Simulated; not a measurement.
# CeZr, a composed functional +U: a self-consistent calculation at fixed positions

Program: an electronic-structure code (development build), plane waves with its own PAW datasets. The cell is a known structure type with other elements put in, at an estimated volume. It was generated, and needn't be a real material.

## Input

Lengths are in Å, energies in eV and positions fractional. Keys for the starting density, mixing and convergence are left out.

```yaml
crystal:
  lattice:
    - [0.0, 2.957837, 2.957837]
    - [2.957837, 0.0, 2.957837]
    - [2.957837, 2.957837, 0.0]
  atoms:
    - { symbol: Ce, position: [0.0, 0.0, 0.0] }
    - { symbol: Zr, position: [0.5, 0.5, 0.5] }
kpoints:
  mp_grid: { grid: [5, 5, 5], shift: [0.0, 0.0, 0.0] }
magnetization:
  spin_polarized: false
scf:
  occupations: { method: fermi_dirac }
hamiltonian:
  pseudopotentials: { kind: paw }
  xc: { exchange: { slater: 0.8, rpbe: 0.2 }, correlation: lyp }
  hubbard:
    projectors: all-electron-ortho-atomic
    sites: [{ species: Ce, l: f, u_eff: 4.0 }]
basis:
  ecutwfc: 420
```

## Result

- Free energy: -10435.9521 eV per cell, -5217.9760 eV per atom (its zero depends on the PAW datasets)
- Energy extrapolated to zero smearing: -10435.8530 eV per cell
- Valence electrons: 24
- k-points at the start of the run: 10
- Spin: not polarised

Electrons near each atom are the smooth valence density's integral over a sphere (radii in Å: Ce 1.40, Zr 1.40). The spheres may overlap, only waves up to 11 Å⁻¹ are summed, and the values aren't ionic charges.

| Atom | Electrons |
|---|---|
| Ce 1 | 9.60 |
| Zr 2 | 10.30 |

Eigenvalues of the Hubbard occupation matrices (for one spin):

- Ce 1 4f: 0.01 0.04 0.04 0.04 0.08 0.08 0.08

Long-wave Fourier components of the smooth valence density, as its integral over the cell times exp(-iG·r), in electrons:

| h k l | d, Å | Re | Im |
|---|---|---|---|
| 1 1 1 | 3.415 | -1.30 | 0.00 |
| 0 1 0 | 3.415 | -1.30 | 0.00 |
| 1 0 0 | 3.415 | -1.30 | 0.00 |
| 0 0 1 | 3.415 | -1.30 | 0.00 |
| 0 1 1 | 2.958 | 10.1 | 0.00 |
| 1 0 1 | 2.958 | 10.1 | 0.00 |
| 1 1 0 | 2.958 | 10.1 | 0.00 |
| 0 1 -1 | 2.091 | 5.16 | 0.00 |
| 1 0 -1 | 2.091 | 5.16 | 0.00 |
| 1 1 2 | 2.091 | 5.16 | 0.00 |
| 1 2 1 | 2.091 | 5.16 | 0.00 |
| 1 -1 0 | 2.091 | 5.16 | 0.00 |
| 2 1 1 | 2.091 | 5.16 | 0.00 |
| 0 2 1 | 1.784 | -1.80 | 0.00 |

This state isn't known to be the ground state.
